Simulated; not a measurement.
# Si4Sr2Pd4, a composed functional: a self-consistent calculation at fixed positions

Program: an electronic-structure code (development build), plane waves with its own PAW datasets. The cell is a crystal's, with a point defect. It was generated, and needn't be a real material.

## Input

Lengths are in Å, energies in eV and positions fractional. Keys for the starting density, mixing and convergence are left out.

```yaml
crystal:
  lattice:
    - [-2.189677, 6.626514, 5.0308]
    - [4.389194, 0.020797, -0.022934]
    - [2.231271, 2.29429, -5.124525]
  atoms:
    - { symbol: Si, position: [0.190352, 0.375122, 0.442904] }
    - { symbol: Si, position: [0.690555, 0.367319, 0.934805] }
    - { symbol: Si, position: [0.311622, 0.622696, 0.055111] }
    - { symbol: Si, position: [0.813893, 0.622833, 0.556629] }
    - { symbol: Sr, position: [0.001209, 0.006792, 0.99468] }
    - { symbol: Pd, position: [0.497493, 0.01062, 0.495497] }
    - { symbol: Sr, position: [0.373796, 0.244358, 0.876308] }
    - { symbol: Pd, position: [0.872122, 0.252344, 0.362674] }
    - { symbol: Pd, position: [0.127041, 0.747124, 0.620655] }
    - { symbol: Pd, position: [0.62497, 0.744871, 0.126213] }
kpoints:
  mp_grid: { grid: [3, 5, 4], shift: [0.5, 0.0, 0.5] }
magnetization:
  spin_polarized: false
scf:
  occupations: { method: fermi_dirac }
  lower_state_search: "off"
hamiltonian:
  pseudopotentials: { kind: paw }
  xc: { exchange: r2scan, correlation: pbesol }
basis:
  ecutwfc: 500
```

## Result

- Free energy: -37664.3411 eV per cell, -3766.4341 eV per atom (its zero depends on the PAW datasets)
- Energy extrapolated to zero smearing: -37664.2370 eV per cell
- Valence electrons: 108
- k-points at the start of the run: 30
- Spin: not polarised

Electrons near each atom are the smooth valence density's integral over a sphere (radii in Å: Si 1.40, Sr 1.40, Pd 1.40). The spheres may overlap, only waves up to 11 Å⁻¹ are summed, and the values aren't ionic charges.

| Atom | Electrons |
|---|---|
| Si 1 | 3.36 |
| Si 2 | 3.36 |
| Si 3 | 3.48 |
| Si 4 | 3.27 |
| Sr 5 | 8.05 |
| Pd 6 | 16.94 |
| Sr 7 | 8.57 |
| Pd 8 | 17.34 |
| Pd 9 | 17.42 |
| Pd 10 | 17.34 |

Long-wave Fourier components of the smooth valence density, as its integral over the cell times exp(-iG·r), in electrons:

| h k l | d, Å | Re | Im |
|---|---|---|---|
| 1 0 0 | 8.107 | -2.80 | 5.35 |
| 0 0 1 | 5.455 | -13.3 | -6.98 |
| 1 0 -1 | 5.089 | -30.9 | 0.83 |
| 1 0 1 | 4.117 | 16.1 | 8.62 |
| 2 0 0 | 4.053 | 13.6 | -7.29 |
| 1 -1 -1 | 4.045 | 15.0 | 8.83 |
| 0 1 0 | 4.015 | 13.8 | 6.48 |
| 0 1 1 | 3.893 | -13.5 | 5.21 |
| 1 -1 0 | 3.853 | -13.9 | 4.18 |
| 2 0 -1 | 3.674 | -13.1 | -4.53 |
| 2 -1 -1 | 3.396 | -2.11 | -6.86 |
| 1 1 0 | 3.388 | -2.14 | -5.08 |
| 1 1 1 | 3.143 | -19.4 | -2.05 |
| 2 -1 0 | 3.114 | -19.4 | 1.56 |

This state isn't known to be the ground state.
